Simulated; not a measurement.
# Cu5Se6Sn2, PBE: a self-consistent calculation at fixed positions

Program: an electronic-structure code (development build), plane waves with its own PAW datasets. The cell is a crystal's, with a point defect. It was generated, and needn't be a real material.

## Input

Lengths are in Å, energies in eV and positions fractional. Keys for the starting density, mixing and convergence are left out.

```yaml
crystal:
  lattice:
    - [-0.070781, 5.571119, -0.018847]
    - [6.285276, -2.864604, -0.031798]
    - [1.304912, 0.013647, -8.991991]
  atoms:
    - { symbol: Cu, position: [0.263042, 0.00171, 0.511681], spin: 1.0 }
    - { symbol: Cu, position: [0.339169, 0.239066, 0.068791], spin: 1.0 }
    - { symbol: Cu, position: [0.104521, 0.722792, 0.921418], spin: 1.0 }
    - { symbol: Cu, position: [0.0153, 0.437707, 0.355277], spin: 1.0 }
    - { symbol: Cu, position: [0.558044, 0.568911, 0.678103], spin: 1.0 }
    - { symbol: Se, position: [0.367381, 0.733472, 0.437767] }
    - { symbol: Se, position: [0.489025, 0.024735, 0.002881] }
    - { symbol: Se, position: [0.125183, 0.159756, 0.30068] }
    - { symbol: Se, position: [0.929893, 0.840011, 0.711392] }
    - { symbol: Se, position: [0.821384, 0.542043, 0.139203] }
    - { symbol: Se, position: [0.247136, 0.45921, 0.844762] }
    - { symbol: Sn, position: [0.699991, 0.846913, 0.204096] }
    - { symbol: Sn, position: [0.846181, 0.144174, 0.759544] }
kpoints:
  mp_grid: { grid: [4, 3, 2], shift: [0.0, 0.0, 0.5] }
magnetization:
  spin_polarized: true
scf:
  occupations: { method: fermi_dirac }
hamiltonian:
  pseudopotentials: { kind: paw }
  xc: pbe
total_charge: -2
basis:
  ecutwfc: 420
```

## Result

- Free energy: -77971.8556 eV per cell, -5997.8350 eV per atom (its zero depends on the PAW datasets)
- Energy extrapolated to zero smearing: -77971.7903 eV per cell
- Valence electrons: 221
- k-points at the start of the run: 12
- Spin: collinear, with every site's spin moment under 0.01 μB

Electrons near each atom are the smooth valence density's integral over a sphere (radii in Å: Cu 1.40, Se 1.40, Sn 1.40). The spheres may overlap, only waves up to 11 Å⁻¹ are summed, and the values aren't ionic charges.

| Atom | Electrons |
|---|---|
| Cu 1 | 18.60 |
| Cu 2 | 18.87 |
| Cu 3 | 18.73 |
| Cu 4 | 18.56 |
| Cu 5 | 18.91 |
| Se 6 | 15.18 |
| Se 7 | 15.36 |
| Se 8 | 15.27 |
| Se 9 | 15.47 |
| Se 10 | 15.18 |
| Se 11 | 15.41 |
| Sn 12 | 12.34 |
| Sn 13 | 12.36 |

Long-wave Fourier components of the smooth valence density, as its integral over the cell times exp(-iG·r), in electrons:

| h k l | d, Å | Re | Im |
|---|---|---|---|
| 0 0 1 | 8.983 | 10.7 | 0.04 |
| 0 1 0 | 6.178 | -1.99 | 12.9 |
| 0 1 1 | 5.490 | -25.9 | -13.1 |
| 1 -1 0 | 5.128 | 8.50 | -7.34 |
| 1 0 0 | 5.029 | 12.4 | -34.1 |
| 0 1 -1 | 4.767 | 15.6 | -9.20 |
| 1 -1 -1 | 4.565 | -3.45 | -29.6 |
| 1 0 1 | 4.520 | -9.60 | 0.55 |
| 0 0 2 | 4.492 | -4.30 | 7.18 |
| 1 -1 1 | 4.350 | -6.91 | -4.63 |
| 1 0 -1 | 4.267 | -2.29 | 12.4 |
| 0 1 2 | 3.924 | 23.5 | -7.52 |
| 1 -1 -2 | 3.477 | -6.63 | 6.66 |
| 1 0 2 | 3.468 | 8.25 | -14.0 |

This state isn't known to be the ground state.
